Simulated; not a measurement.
# B8Mo2Th2, PBE: a self-consistent calculation at fixed positions

Program: an electronic-structure code (development build), plane waves with its own PAW datasets. The cell is strained, with displaced atoms. It was generated, and needn't be a real material.

## Input

Lengths are in Å, energies in eV and positions fractional. Keys for the starting density, mixing and convergence are left out.

```yaml
crystal:
  lattice:
    - [3.682297, 4.941756, 0.053608]
    - [3.703051, -4.957832, -4.0e-06]
    - [-0.027021, -0.020933, -3.818531]
  atoms:
    - { symbol: B, position: [0.393701, 0.37402, 0.518448] }
    - { symbol: B, position: [0.64158, 0.641491, 0.499676] }
    - { symbol: Mo, position: [0.166244, 0.184982, 0.005879] }
    - { symbol: Mo, position: [0.854589, 0.85002, 0.029424] }
    - { symbol: B, position: [0.097897, 0.903253, 0.506563] }
    - { symbol: B, position: [0.905956, 0.082521, 0.494052] }
    - { symbol: B, position: [0.381845, 0.099925, 0.516035] }
    - { symbol: B, position: [0.621303, 0.934524, 0.490066] }
    - { symbol: B, position: [0.082348, 0.383308, 0.534211] }
    - { symbol: B, position: [0.927777, 0.628574, 0.52152] }
    - { symbol: Th, position: [0.304486, 0.703201, 0.002461] }
    - { symbol: Th, position: [0.673419, 0.312726, 0.028518] }
kpoints:
  mp_grid: { grid: [3, 3, 5], shift: [0.5, 0.5, 0.0] }
magnetization:
  spin_polarized: false
scf:
  occupations: { method: gaussian, width: 0.0808 }
  lower_state_search: "off"
hamiltonian:
  pseudopotentials: { kind: paw }
  xc: pbe
basis:
  ecutwfc: 420
```

## Result

- Free energy: -37632.0529 eV per cell, -3136.0044 eV per atom (its zero depends on the PAW datasets)
- Energy extrapolated to zero smearing: -37632.0415 eV per cell
- Valence electrons: 76
- k-points at the start of the run: 23
- Spin: not polarised

Electrons near each atom are the smooth valence density's integral over a sphere (radii in Å: B 1.15, Mo 1.40, Th 1.40). The spheres may overlap, only waves up to 11 Å⁻¹ are summed, and the values aren't ionic charges.

| Atom | Electrons |
|---|---|
| B 1 | 3.21 |
| B 2 | 3.10 |
| Mo 3 | 13.06 |
| Mo 4 | 13.09 |
| B 5 | 3.30 |
| B 6 | 3.28 |
| B 7 | 3.17 |
| B 8 | 3.05 |
| B 9 | 2.96 |
| B 10 | 3.12 |
| Th 11 | 8.68 |
| Th 12 | 8.72 |

Long-wave Fourier components of the smooth valence density, as its integral over the cell times exp(-iG·r), in electrons:

| h k l | d, Å | Re | Im |
|---|---|---|---|
| 0 1 0 | 5.932 | 7.35 | -0.99 |
| 1 0 0 | 5.907 | 7.51 | -1.11 |
| 1 -1 0 | 4.949 | 14.5 | -0.91 |
| 0 0 1 | 3.818 | 15.5 | -2.30 |
| 1 1 0 | 3.692 | -0.66 | 2.53 |
| 1 0 -1 | 3.233 | 2.84 | -0.83 |
| 0 1 -1 | 3.218 | 3.54 | 0.36 |
| 0 1 1 | 3.203 | 4.68 | -2.05 |
| 1 0 1 | 3.180 | 6.90 | -1.59 |
| 1 -1 -1 | 3.039 | 7.81 | 1.67 |
| 1 -2 0 | 3.018 | 10.5 | 2.38 |
| 2 -1 0 | 3.008 | 13.0 | 1.47 |
| 1 -1 1 | 3.007 | 7.27 | -0.80 |
| 0 2 0 | 2.966 | -10.9 | 2.10 |

This state isn't known to be the ground state.
